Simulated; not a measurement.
# Li8Cd4P4, PBE: a self-consistent calculation at fixed positions

Program: an electronic-structure code (development build), plane waves with its own PAW datasets. The cell is a known structure type with other elements put in, then strained and with its atoms displaced. It was generated, and needn't be a real material.

## Input

Lengths are in Å, energies in eV and positions fractional. Keys for the starting density, mixing and convergence are left out.

```yaml
crystal:
  lattice:
    - [6.116285, 0.020398, -0.009728]
    - [0.020469, 6.12638, 0.026697]
    - [-0.012762, 0.035157, 8.074836]
  atoms:
    - { symbol: Li, position: [0.75824, 0.250334, 0.659434] }
    - { symbol: Li, position: [0.243535, 0.764817, 0.657547] }
    - { symbol: Li, position: [0.252328, 0.231005, 0.67705] }
    - { symbol: Li, position: [0.743483, 0.743893, 0.660747] }
    - { symbol: Li, position: [0.24472, 0.781852, 0.159296] }
    - { symbol: Li, position: [0.742917, 0.260606, 0.15259] }
    - { symbol: Li, position: [0.753857, 0.747323, 0.179478] }
    - { symbol: Li, position: [0.237748, 0.246081, 0.146171] }
    - { symbol: Cd, position: [0.006452, 0.005373, 0.515699] }
    - { symbol: Cd, position: [0.509537, 0.492385, 0.497712] }
    - { symbol: Cd, position: [0.503533, 0.504479, 0.012436] }
    - { symbol: Cd, position: [0.99613, 0.003304, 0.011171] }
    - { symbol: P, position: [0.993675, 0.501415, 0.253626] }
    - { symbol: P, position: [0.49955, 0.005853, 0.257372] }
    - { symbol: P, position: [0.502886, 0.009195, 0.765779] }
    - { symbol: P, position: [0.992134, 0.485293, 0.758138] }
kpoints:
  mp_grid: { grid: [3, 3, 3], shift: [0.5, 0.5, 0.0] }
magnetization:
  spin_polarized: false
scf:
  occupations: { method: fermi_dirac }
  lower_state_search: "off"
hamiltonian:
  pseudopotentials: { kind: paw }
  xc: pbe
basis:
  ecutwfc: 420
```

## Result

- Free energy: -37676.2479 eV per cell, -2354.7655 eV per atom (its zero depends on the PAW datasets)
- Energy extrapolated to zero smearing: -37676.1588 eV per cell
- Valence electrons: 124
- k-points at the start of the run: 14
- Spin: not polarised

Electrons near each atom are the smooth valence density's integral over a sphere (radii in Å: Li 1.40, Cd 1.40, P 1.39). The spheres may overlap, only waves up to 11 Å⁻¹ are summed, and the values aren't ionic charges.

| Atom | Electrons |
|---|---|
| Li 1 | 3.28 |
| Li 2 | 3.04 |
| Li 3 | 3.26 |
| Li 4 | 3.08 |
| Li 5 | 3.17 |
| Li 6 | 3.22 |
| Li 7 | 3.24 |
| Li 8 | 3.16 |
| Cd 9 | 18.71 |
| Cd 10 | 18.65 |
| Cd 11 | 18.68 |
| Cd 12 | 18.71 |
| P 13 | 4.28 |
| P 14 | 4.28 |
| P 15 | 4.30 |
| P 16 | 4.28 |

Long-wave Fourier components of the smooth valence density, as its integral over the cell times exp(-iG·r), in electrons:

| h k l | d, Å | Re | Im |
|---|---|---|---|
| 0 0 1 | 8.075 | 0.59 | -1.05 |
| 0 1 0 | 6.126 | 0.82 | -2.10 |
| 1 0 0 | 6.116 | 0.33 | 1.61 |
| 0 1 1 | 4.901 | 1.08 | 2.83 |
| 1 0 -1 | 4.883 | -0.29 | -1.99 |
| 1 0 1 | 4.868 | 0.40 | 1.87 |
| 0 1 -1 | 4.860 | -0.75 | -1.41 |
| 1 1 0 | 4.343 | 52.0 | -3.69 |
| 1 -1 0 | 4.314 | 52.0 | -2.58 |
| 0 0 2 | 4.037 | 42.9 | -21.8 |
| 1 1 1 | 3.831 | -0.01 | -0.40 |
| 1 1 -1 | 3.818 | -0.57 | 1.55 |
| 1 -1 -1 | 3.818 | 0.36 | 3.35 |
| 1 -1 1 | 3.792 | -0.45 | 1.40 |

This state isn't known to be the ground state.
